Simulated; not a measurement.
# Co2Pt3SiCr2, PBE: a self-consistent calculation at fixed positions

Program: an electronic-structure code (development build), plane waves with its own PAW datasets. The cell is a crystal's, with a point defect. It was generated, and needn't be a real material.

## Input

Lengths are in Å, energies in eV and positions fractional. Keys for the starting density, mixing and convergence are left out.

```yaml
crystal:
  lattice:
    - [3.679607, 0.002362, -0.001897]
    - [0.002362, 3.675157, -9.9e-05]
    - [-0.003721, -0.000195, 7.212884]
  atoms:
    - { symbol: Co, position: [0.518728, 0.504292, 0.024535] }
    - { symbol: Co, position: [0.45608, 0.473647, 0.505643] }
    - { symbol: Pt, position: [0.983567, 0.496177, 0.241825] }
    - { symbol: Pt, position: [0.979123, 0.525123, 0.781756] }
    - { symbol: Si, position: [0.579645, 0.957188, 0.231472] }
    - { symbol: Pt, position: [0.465084, 0.045998, 0.756976] }
    - { symbol: Cr, position: [0.02473, 0.057218, 0.998905] }
    - { symbol: Cr, position: [0.929158, 0.97187, 0.491476] }
kpoints:
  mp_grid: { grid: [5, 5, 3], shift: [0.5, 0.0, 0.5] }
magnetization:
  spin_polarized: false
scf:
  occupations: { method: fermi_dirac }
  lower_state_search: "off"
hamiltonian:
  pseudopotentials: { kind: paw }
  xc: pbe
basis:
  ecutwfc: 420
```

## Result

- Free energy: -55211.0790 eV per cell, -6901.3849 eV per atom (its zero depends on the PAW datasets)
- Energy extrapolated to zero smearing: -55210.8823 eV per cell
- Valence electrons: 120
- k-points at the start of the run: 38
- Spin: not polarised

Electrons near each atom are the smooth valence density's integral over a sphere (radii in Å: Co 1.39, Pt 1.40, Si 1.40, Cr 1.40). The spheres may overlap, only waves up to 11 Å⁻¹ are summed, and the values aren't ionic charges.

| Atom | Electrons |
|---|---|
| Co 1 | 17.57 |
| Co 2 | 16.99 |
| Pt 3 | 17.63 |
| Pt 4 | 17.52 |
| Si 5 | 4.27 |
| Pt 6 | 17.49 |
| Cr 7 | 14.35 |
| Cr 8 | 13.78 |

Long-wave Fourier components of the smooth valence density, as its integral over the cell times exp(-iG·r), in electrons:

| h k l | d, Å | Re | Im |
|---|---|---|---|
| 0 0 1 | 7.213 | 5.02 | 10.3 |
| 1 0 0 | 3.680 | 4.32 | 1.89 |
| 0 1 0 | 3.675 | -18.5 | -5.24 |
| 0 0 2 | 3.606 | 9.56 | 0.42 |
| 1 0 -1 | 3.279 | -0.71 | 8.95 |
| 1 0 1 | 3.276 | 6.45 | -9.71 |
| 0 1 -1 | 3.275 | -4.63 | -13.8 |
| 0 1 1 | 3.275 | -0.87 | 8.85 |
| 1 1 0 | 2.602 | 7.72 | 3.95 |
| 1 -1 0 | 2.599 | 12.8 | -3.22 |
| 1 0 -2 | 2.577 | -14.0 | -7.14 |
| 1 0 2 | 2.574 | -14.6 | 7.25 |
| 0 1 -2 | 2.574 | 2.31 | -5.17 |
| 0 1 2 | 2.574 | 1.35 | 1.59 |

This state isn't known to be the ground state.
